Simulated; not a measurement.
# Rh2O4, a composed functional: a self-consistent calculation at fixed positions

Program: an electronic-structure code (development build), plane waves with its own PAW datasets. The cell is a known structure type with other elements put in, then strained and with its atoms displaced. It was generated, and needn't be a real material.

## Input

Lengths are in Å, energies in eV and positions fractional. Keys for the starting density, mixing and convergence are left out.

```yaml
crystal:
  lattice:
    - [4.591999, 0.014819, 0.010929]
    - [0.014819, 4.60836, -0.004629]
    - [0.007546, -0.003196, 3.164927]
  atoms:
    - { symbol: Rh, position: [0.024722, 0.988164, 0.994871], spin: 1.0 }
    - { symbol: Rh, position: [0.487401, 0.49494, 0.382234], spin: -1.0 }
    - { symbol: O, position: [0.275529, 0.304003, 0.014486] }
    - { symbol: O, position: [0.173156, 0.807874, 0.514025] }
    - { symbol: O, position: [0.659577, 0.745687, 0.948509] }
    - { symbol: O, position: [0.72412, 0.173507, 0.542285] }
kpoints:
  mp_grid: { grid: [2, 2, 3], shift: [0, 0, 0] }
magnetization:
  spin_polarized: true
scf:
  occupations: { method: methfessel_paxton, width: 0.0701 }
hamiltonian:
  pseudopotentials: { kind: paw }
  xc:
    exchange: hjs_pbesol
    correlation: pbesol
    exx: { coeff: 0.245, omega: 0.263 }
basis:
  ecutwfc: 420
```

## Result

- Free energy: -14956.8391 eV per cell, -2492.8065 eV per atom (its zero depends on the PAW datasets)
- Energy extrapolated to zero smearing: -14956.8391 eV per cell
- Valence electrons: 58
- k-points at the start of the run: 8
- Spin: collinear
- Total spin moment of the cell: about 0.0 μB

Electrons near each atom are the smooth valence density's integral over a sphere (radii in Å: Rh 1.40, O 0.95). The spheres may overlap, only waves up to 11 Å⁻¹ are summed, and the values aren't ionic charges. The spin moments are the program's own, from other spheres that don't overlap.

| Atom | Electrons | Spin moment, μB |
|---|---|---|
| Rh 1 | 16.77 | 0.42 |
| Rh 2 | 16.86 | -0.37 |
| O 3 | 5.81 | -0.04 |
| O 4 | 5.73 | 0.11 |
| O 5 | 5.61 | 0.07 |
| O 6 | 5.58 | -0.16 |

Long-wave Fourier components of the smooth valence density, as its integral over the cell times exp(-iG·r), in electrons:

| h k l | d, Å | Re | Im |
|---|---|---|---|
| 0 1 0 | 4.608 | 2.41 | 1.15 |
| 1 0 0 | 4.592 | -2.26 | -3.29 |
| 1 1 0 | 3.263 | 22.5 | 3.25 |
| 1 -1 0 | 3.242 | 22.8 | -0.83 |
| 0 0 1 | 3.165 | 2.80 | -4.35 |
| 1 0 1 | 2.612 | 9.47 | 4.03 |
| 0 1 -1 | 2.611 | 12.6 | -6.55 |
| 0 1 1 | 2.606 | 10.2 | 7.81 |
| 1 0 -1 | 2.600 | 14.5 | -7.70 |
| 0 2 0 | 2.304 | 5.20 | 3.24 |
| 2 0 0 | 2.296 | 5.49 | -7.31 |
| 1 1 1 | 2.274 | -8.99 | -8.64 |
| 1 -1 1 | 2.270 | 13.3 | -3.79 |
| 1 1 -1 | 2.270 | -10.6 | 0.69 |

This state isn't known to be the ground state.
